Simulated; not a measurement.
# Rb4Mn2Na2O8, LDA: a self-consistent calculation at fixed positions

Program: an electronic-structure code (development build), plane waves with its own PAW datasets. The cell is strained, with displaced atoms. It was generated, and needn't be a real material.

## Input

Lengths are in Å, energies in eV and positions fractional. Keys for the starting density, mixing and convergence are left out.

```yaml
crystal:
  lattice:
    - [5.918406, -0.002844, -0.006542]
    - [-0.00288, 5.999931, 0.008418]
    - [-0.317321, 0.011328, 7.960024]
  atoms:
    - { symbol: Rb, position: [0.299582, 0.247242, 0.505641] }
    - { symbol: Rb, position: [0.707251, 0.749455, 0.498978] }
    - { symbol: Rb, position: [0.844141, 0.250063, 0.820974] }
    - { symbol: Rb, position: [0.152306, 0.759954, 0.183003] }
    - { symbol: Mn, position: [0.78732, 0.253109, 0.259699] }
    - { symbol: Mn, position: [0.210964, 0.75302, 0.739499] }
    - { symbol: Na, position: [0.360967, 0.25079, 0.026322] }
    - { symbol: Na, position: [0.625842, 0.757264, 0.97979] }
    - { symbol: O, position: [0.804881, 0.243677, 0.468063] }
    - { symbol: O, position: [0.199319, 0.745635, 0.537716] }
    - { symbol: O, position: [0.061169, 0.257645, 0.179684] }
    - { symbol: O, position: [0.946665, 0.745414, 0.817464] }
    - { symbol: O, position: [0.648075, 0.009441, 0.175615] }
    - { symbol: O, position: [0.350173, 0.522594, 0.820097] }
    - { symbol: O, position: [0.365589, 0.975473, 0.816348] }
    - { symbol: O, position: [0.640028, 0.481708, 0.183579] }
kpoints:
  mp_grid: { grid: [3, 3, 3], shift: [0.5, 0.0, 0.5] }
magnetization:
  spin_polarized: false
scf:
  occupations: { method: fermi_dirac }
  lower_state_search: "off"
hamiltonian:
  pseudopotentials: { kind: paw }
  xc: lda
basis:
  ecutwfc: 420
```

## Result

- Free energy: -27747.1103 eV per cell, -1734.1944 eV per atom (its zero depends on the PAW datasets)
- Energy extrapolated to zero smearing: -27746.8608 eV per cell
- Valence electrons: 132
- k-points at the start of the run: 14
- Spin: not polarised

Electrons near each atom are the smooth valence density's integral over a sphere (radii in Å: Rb 1.40, Mn 1.40, Na 1.40, O 0.95). The spheres may overlap, only waves up to 11 Å⁻¹ are summed, and the values aren't ionic charges.

| Atom | Electrons |
|---|---|
| Rb 1 | 7.46 |
| Rb 2 | 7.46 |
| Rb 3 | 7.45 |
| Rb 4 | 7.45 |
| Mn 5 | 16.82 |
| Mn 6 | 17.46 |
| Na 7 | 8.47 |
| Na 8 | 8.51 |
| O 9 | 5.65 |
| O 10 | 5.71 |
| O 11 | 5.59 |
| O 12 | 5.62 |
| O 13 | 5.57 |
| O 14 | 5.61 |
| O 15 | 5.62 |
| O 16 | 5.60 |

Long-wave Fourier components of the smooth valence density, as its integral over the cell times exp(-iG·r), in electrons:

| h k l | d, Å | Re | Im |
|---|---|---|---|
| 0 0 1 | 7.960 | 9.27 | 0.11 |
| 0 1 0 | 6.000 | 0.53 | 0.64 |
| 1 0 0 | 5.913 | -0.42 | -0.43 |
| 1 0 -1 | 4.843 | -36.7 | -0.34 |
| 0 1 1 | 4.798 | -29.9 | 0.36 |
| 0 1 -1 | 4.785 | 30.5 | -0.25 |
| 1 0 1 | 4.656 | 18.6 | -0.19 |
| 1 -1 0 | 4.213 | -19.3 | 0.79 |
| 1 1 0 | 4.210 | 18.1 | -0.12 |
| 0 0 2 | 3.980 | -16.0 | -1.47 |
| 1 -1 -1 | 3.773 | 1.40 | 2.83 |
| 1 1 -1 | 3.764 | -1.70 | -0.59 |
| 1 1 1 | 3.680 | -15.7 | -0.05 |
| 1 -1 1 | 3.677 | 14.2 | -0.30 |

This state isn't known to be the ground state.
